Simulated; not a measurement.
# N2In4F2, a composed functional: a self-consistent calculation at fixed positions

Program: an electronic-structure code (development build), plane waves with its own PAW datasets. The cell is a known structure type with other elements put in, at an estimated volume, with no exact symmetry. It was generated, and needn't be a real material.

## Input

Lengths are in Å, energies in eV and positions fractional. Keys for the starting density, mixing and convergence are left out.

```yaml
crystal:
  lattice:
    - [0.00751064, 4.72341471, -0.06150885]
    - [4.7288652, 0.00751064, -0.0017002]
    - [2.37022646, 2.43923992, -5.70735932]
  atoms:
    - { symbol: "N", position: [0.511464, 0.47419, 0.011929] }
    - { symbol: "N", position: [0.235815, 0.737307, 0.506597] }
    - { symbol: In, position: [0.147789, 0.168371, 0.682384] }
    - { symbol: In, position: [0.898889, 0.40435, 0.176688] }
    - { symbol: In, position: [0.578672, 0.082869, 0.827888] }
    - { symbol: In, position: [0.824272, 0.825888, 0.342712] }
    - { symbol: F, position: [0.008033, 0.000682, 0.995372] }
    - { symbol: F, position: [0.728432, 0.236546, 0.517988] }
kpoints:
  mp_grid: { grid: [4, 4, 3], shift: [0.5, 0.5, 0.0] }
magnetization:
  spin_polarized: false
scf:
  occupations: { method: cold, width: 0.1086 }
  lower_state_search: "off"
hamiltonian:
  pseudopotentials: { kind: paw }
  xc: { exchange: b88, correlation: none }
basis:
  ecutwfc: 420
```

## Result

- Free energy: -24525.6045 eV per cell, -3065.7006 eV per atom (its zero depends on the PAW datasets)
- Energy extrapolated to zero smearing: -24525.6080 eV per cell
- Valence electrons: 76
- k-points at the start of the run: 24
- Spin: not polarised

Electrons near each atom are the smooth valence density's integral over a sphere (radii in Å: N 1.02, In 1.40, F 0.96). The spheres may overlap, only waves up to 11 Å⁻¹ are summed, and the values aren't ionic charges.

| Atom | Electrons |
|---|---|
| N 1 | 4.43 |
| N 2 | 4.43 |
| In 3 | 12.15 |
| In 4 | 11.80 |
| In 5 | 12.20 |
| In 6 | 11.76 |
| F 7 | 6.96 |
| F 8 | 6.99 |

Long-wave Fourier components of the smooth valence density, as its integral over the cell times exp(-iG·r), in electrons:

| h k l | d, Å | Re | Im |
|---|---|---|---|
| 0 0 1 | 5.674 | -0.48 | 1.39 |
| 1 0 1 | 4.401 | 11.9 | -11.1 |
| 0 1 1 | 4.366 | 12.4 | 10.8 |
| 0 1 0 | 4.364 | 11.7 | -12.6 |
| 1 0 0 | 4.320 | 10.8 | 13.0 |
| 1 1 1 | 3.347 | 0.13 | -2.26 |
| 1 -1 0 | 3.336 | -0.16 | -0.77 |
| 1 0 2 | 2.991 | -11.8 | -11.2 |
| 0 1 2 | 2.955 | -13.6 | 15.2 |
| 0 1 -1 | 2.953 | -12.5 | -15.2 |
| 1 0 -1 | 2.916 | -12.8 | 9.85 |
| 1 1 2 | 2.907 | 3.33 | -0.15 |
| 1 -1 1 | 2.899 | 2.51 | -1.56 |
| 1 1 0 | 2.859 | 3.51 | 0.26 |

This state isn't known to be the ground state.
